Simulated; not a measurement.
# CoCl2, HSE06: a self-consistent calculation at fixed positions

Program: an electronic-structure code (development build), plane waves with its own PAW datasets. The cell is strained, with displaced atoms. It was generated, and needn't be a real material.

## Input

Lengths are in Å, energies in eV and positions fractional. Keys for the starting density, mixing and convergence are left out.

```yaml
crystal:
  lattice:
    - [1.775062, 3.010521, -0.057664]
    - [-1.807156, 3.029051, -0.010957]
    - [-1.87303, 0.950907, 5.795049]
  atoms:
    - { symbol: Co, position: [0.017182, 0.04737, 0.945466], spin: 3.0 }
    - { symbol: Cl, position: [0.257352, 0.559571, 0.732069] }
    - { symbol: Cl, position: [0.824484, 0.539357, 0.231691] }
kpoints:
  mp_grid: { grid: [6, 6, 3], shift: [0, 0, 0] }
magnetization:
  spin_polarized: true
scf:
  occupations: { method: fermi_dirac }
hamiltonian:
  pseudopotentials: { kind: paw }
  xc: hse06
basis:
  ecutwfc: 420
```

## Result

- Free energy: -7287.8364 eV per cell, -2429.2788 eV per atom (its zero depends on the PAW datasets)
- Energy extrapolated to zero smearing: -7287.8364 eV per cell
- Valence electrons: 31
- k-points at the start of the run: 56
- Spin: collinear
- Total spin moment of the cell: about 3.0 μB

Electrons near each atom are the smooth valence density's integral over a sphere (radii in Å: Co 1.39, Cl 1.28). The spheres may overlap, only waves up to 11 Å⁻¹ are summed, and the values aren't ionic charges. The spin moments are the program's own, from other spheres that don't overlap.

| Atom | Electrons | Spin moment, μB |
|---|---|---|
| Co 1 | 16.01 | 2.67 |
| Cl 2 | 6.32 | 0.10 |
| Cl 3 | 6.22 | 0.10 |

Long-wave Fourier components of the smooth valence density, as its integral over the cell times exp(-iG·r), in electrons:

| h k l | d, Å | Re | Im |
|---|---|---|---|
| 0 0 1 | 5.780 | 14.4 | 5.03 |
| 0 1 1 | 3.053 | 12.0 | 0.66 |
| 1 0 0 | 3.001 | 13.7 | -1.70 |
| 1 1 0 | 2.986 | 10.5 | -4.30 |
| 1 0 -1 | 2.922 | 4.87 | -2.94 |
| 0 1 0 | 2.905 | 5.29 | -1.52 |
| 0 0 2 | 2.890 | 2.98 | 6.28 |
| 1 1 1 | 2.831 | 6.30 | 2.08 |
| 0 1 2 | 2.532 | 15.7 | 3.88 |
| 1 1 -1 | 2.505 | 12.2 | -10.8 |
| 1 0 1 | 2.464 | 15.6 | 1.93 |
| 1 0 -2 | 2.337 | 6.65 | -7.21 |
| 0 1 -1 | 2.296 | 8.71 | -6.44 |
| 1 1 2 | 2.252 | 10.6 | 2.77 |

This state isn't known to be the ground state.
